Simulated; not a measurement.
# Hg2La2C2Se6, r2SCAN with spin-orbit coupling: a self-consistent calculation at fixed positions

Program: an electronic-structure code (development build), plane waves with its own PAW datasets. The cell is a known structure type with other elements put in, then strained and with its atoms displaced. It was generated, and needn't be a real material.

## Input

Lengths are in Å, energies in eV and positions fractional. Keys for the starting density, mixing and convergence are left out.

```yaml
crystal:
  lattice:
    - [4.157247, -0.154864, -0.048435]
    - [2.355394, -7.689673, -0.191453]
    - [0.125543, -0.242544, -10.632171]
  atoms:
    - { symbol: Hg, position: [0.463424, 0.084975, 0.747393] }
    - { symbol: Hg, position: [0.546289, 0.911267, 0.255574] }
    - { symbol: La, position: [0.984487, 0.996141, 0.002944] }
    - { symbol: La, position: [0.988999, 0.002631, 0.497486] }
    - { symbol: C, position: [0.759332, 0.519404, 0.742692] }
    - { symbol: C, position: [0.257585, 0.493827, 0.246938] }
    - { symbol: Se, position: [0.365253, 0.250183, 0.944555] }
    - { symbol: Se, position: [0.626356, 0.752331, 0.445504] }
    - { symbol: Se, position: [0.60889, 0.750822, 0.051762] }
    - { symbol: Se, position: [0.379888, 0.250331, 0.556471] }
    - { symbol: Se, position: [0.080814, 0.867575, 0.749477] }
    - { symbol: Se, position: [0.925703, 0.127818, 0.257654] }
kpoints:
  mp_grid: { grid: [5, 3, 2], shift: [0.5, 0.0, 0.5] }
magnetization:
  noncollinear: true
  spin_orbit: true
scf:
  occupations: { method: fermi_dirac, width: 0.0732 }
hamiltonian:
  pseudopotentials: { kind: paw_fr }
  xc: r2scan
basis:
  ecutwfc: 500
```

## Result

- Free energy: -73451.4578 eV per cell, -6120.9548 eV per atom (its zero depends on the PAW datasets)
- Energy extrapolated to zero smearing: -73451.3201 eV per cell
- Valence electrons: 166
- k-points at the start of the run: 15
- Spin: spinor wavefunctions, with every site's spin moment under 0.01 μB

Electrons near each atom are the smooth valence density's integral over a sphere (radii in Å: Hg 1.40, La 1.40, C 1.06, Se 1.40). The spheres may overlap, only waves up to 11 Å⁻¹ are summed, and the values aren't ionic charges.

| Atom | Electrons |
|---|---|
| Hg 1 | 18.89 |
| Hg 2 | 18.90 |
| La 3 | 8.30 |
| La 4 | 8.37 |
| C 5 | 2.77 |
| C 6 | 2.78 |
| Se 7 | 15.07 |
| Se 8 | 15.23 |
| Se 9 | 15.08 |
| Se 10 | 15.19 |
| Se 11 | 15.11 |
| Se 12 | 15.16 |

Long-wave Fourier components of the smooth valence density, as its integral over the cell times exp(-iG·r), in electrons:

| h k l | d, Å | Re | Im |
|---|---|---|---|
| 0 0 1 | 10.623 | -1.76 | 0.20 |
| 0 1 0 | 7.591 | 63.0 | 1.02 |
| 0 1 1 | 6.307 | 14.8 | 0.20 |
| 0 1 -1 | 6.053 | -17.3 | 1.07 |
| 0 0 2 | 5.311 | -9.48 | 1.68 |
| 0 1 2 | 4.444 | -26.3 | 1.55 |
| 0 1 -2 | 4.266 | -25.5 | -1.92 |
| 1 1 0 | 4.078 | -29.1 | 0.63 |
| 1 0 0 | 3.929 | -31.1 | 0.27 |
| 1 1 1 | 3.849 | -23.0 | -2.04 |
| 0 2 0 | 3.796 | -21.4 | 0.51 |
| 1 1 -1 | 3.766 | 23.3 | 0.08 |
| 1 0 1 | 3.696 | 25.3 | -2.35 |
| 1 0 -1 | 3.675 | -25.3 | -1.67 |

A later search on this cell and these settings reached a state 148 meV per atom lower, so the state above isn't the ground state.
